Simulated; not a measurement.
# Ce2Pt4, a composed functional: a self-consistent calculation at fixed positions

Program: an electronic-structure code (development build), plane waves with its own PAW datasets. The cell is a known structure type with other elements put in, at an estimated volume. It was generated, and needn't be a real material.

## Input

Lengths are in Å, energies in eV and positions fractional. Keys for the starting density, mixing and convergence are left out.

```yaml
crystal:
  lattice:
    - [0.0, 3.885128, 3.885128]
    - [3.885128, 0.0, 3.885128]
    - [3.885128, 3.885128, 0.0]
  atoms:
    - { symbol: Ce, position: [0.0, 0.0, 0.0] }
    - { symbol: Ce, position: [0.25, 0.25, 0.25] }
    - { symbol: Pt, position: [0.625, 0.625, 0.625] }
    - { symbol: Pt, position: [0.125, 0.625, 0.625] }
    - { symbol: Pt, position: [0.625, 0.625, 0.125] }
    - { symbol: Pt, position: [0.625, 0.125, 0.625] }
kpoints:
  mp_grid: { grid: [2, 2, 2], shift: [0, 0, 0] }
magnetization:
  spin_polarized: false
scf:
  occupations: { method: fermi_dirac }
hamiltonian:
  pseudopotentials: { kind: paw }
  xc: { preset: r2scan0, exx: 0.157 }
basis:
  ecutwfc: 500
```

## Result

The hybrid ran on the mesh above. Its free energy and density were then corrected to a 4×4×4 mesh, by adding the change that an r2SCAN run showed between the two meshes.

- Free energy: -63321.4652 eV per cell, -10553.5775 eV per atom (its zero depends on the PAW datasets)
- Valence electrons: 96
- Spin: not polarised

Electrons near each atom are the smooth valence density's integral over a sphere (radii in Å: Ce 1.40, Pt 1.40). The spheres may overlap, only waves up to 11 Å⁻¹ are summed, and the values aren't ionic charges.

| Atom | Electrons |
|---|---|
| Ce 1 | 9.26 |
| Ce 2 | 9.26 |
| Pt 3 | 17.07 |
| Pt 4 | 17.09 |
| Pt 5 | 17.10 |
| Pt 6 | 17.09 |

Long-wave Fourier components of the smooth valence density, as its integral over the cell times exp(-iG·r), in electrons:

| h k l | d, Å | Re | Im |
|---|---|---|---|
| 0 0 1 | 4.486 | -12.7 | 12.7 |
| 0 1 0 | 4.486 | -12.7 | 12.7 |
| 1 0 0 | 4.486 | -12.7 | 12.7 |
| 1 1 1 | 4.486 | -12.7 | -12.7 |
| 0 1 1 | 3.885 | 0.00 | 0.03 |
| 1 0 1 | 3.885 | 0.00 | 0.03 |
| 0 1 -1 | 2.747 | 7.28 | 0.00 |
| 1 0 -1 | 2.747 | 7.28 | 0.00 |
| 1 1 2 | 2.747 | 7.39 | 0.00 |
| 1 -1 0 | 2.747 | 7.35 | 0.00 |
| 1 2 1 | 2.747 | 7.39 | 0.01 |
| 2 1 1 | 2.747 | 7.39 | -0.01 |
| 0 1 2 | 2.343 | 14.1 | 14.1 |
| 0 2 1 | 2.343 | 14.1 | 14.1 |

This state isn't known to be the ground state.
